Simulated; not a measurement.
# WTb, PBE: a self-consistent calculation at fixed positions

Program: an electronic-structure code (development build), plane waves with its own PAW datasets. The cell is a known structure type with other elements put in, then strained and with its atoms displaced. It was generated, and needn't be a real material.

## Input

Lengths are in Å, energies in eV and positions fractional. Keys for the starting density, mixing and convergence are left out.

```yaml
crystal:
  lattice:
    - [3.575165, -0.029741, -0.002376]
    - [-0.029741, 3.624142, 0.009285]
    - [-0.002376, 0.009285, 3.601151]
  atoms:
    - { symbol: W, position: [0.489997, 0.492971, 0.459474] }
    - { symbol: Tb, position: [0.976672, 0.002109, 0.072254] }
kpoints:
  mp_grid: { grid: [5, 5, 5], shift: [0.0, 0.0, 0.0] }
magnetization:
  spin_polarized: false
scf:
  occupations: { method: fermi_dirac }
  lower_state_search: "off"
hamiltonian:
  pseudopotentials: { kind: paw }
  xc: pbe
basis:
  ecutwfc: 420
```

## Result

- Free energy: -20321.5078 eV per cell, -10160.7539 eV per atom (its zero depends on the PAW datasets)
- Energy extrapolated to zero smearing: -20321.1815 eV per cell
- Valence electrons: 33
- k-points at the start of the run: 63
- Spin: not polarised

Electrons near each atom are the smooth valence density's integral over a sphere (radii in Å: W 1.40, Tb 1.40). The spheres may overlap, only waves up to 11 Å⁻¹ are summed, and the values aren't ionic charges.

| Atom | Electrons |
|---|---|
| W 1 | 12.19 |
| Tb 2 | 17.08 |

Long-wave Fourier components of the smooth valence density, as its integral over the cell times exp(-iG·r), in electrons:

| h k l | d, Å | Re | Im |
|---|---|---|---|
| 0 1 0 | 3.624 | 4.44 | -0.57 |
| 0 0 1 | 3.601 | 3.38 | -8.08 |
| 1 0 0 | 3.575 | 4.30 | 1.38 |
| 1 -1 0 | 2.566 | 16.0 | 1.72 |
| 0 1 1 | 2.561 | 14.7 | -2.81 |
| 0 1 -1 | 2.548 | 14.9 | 3.07 |
| 1 0 -1 | 2.539 | 14.0 | 4.55 |
| 1 0 1 | 2.535 | 15.1 | -1.21 |
| 1 1 0 | 2.524 | 15.6 | 1.94 |
| 1 -1 -1 | 2.094 | 2.52 | 5.69 |
| 1 -1 1 | 2.085 | 3.69 | -3.49 |
| 1 1 1 | 2.070 | 3.73 | -4.00 |
| 1 1 -1 | 2.064 | 2.57 | 5.04 |
| 0 2 0 | 1.812 | 9.72 | 0.10 |

This state isn't known to be the ground state.
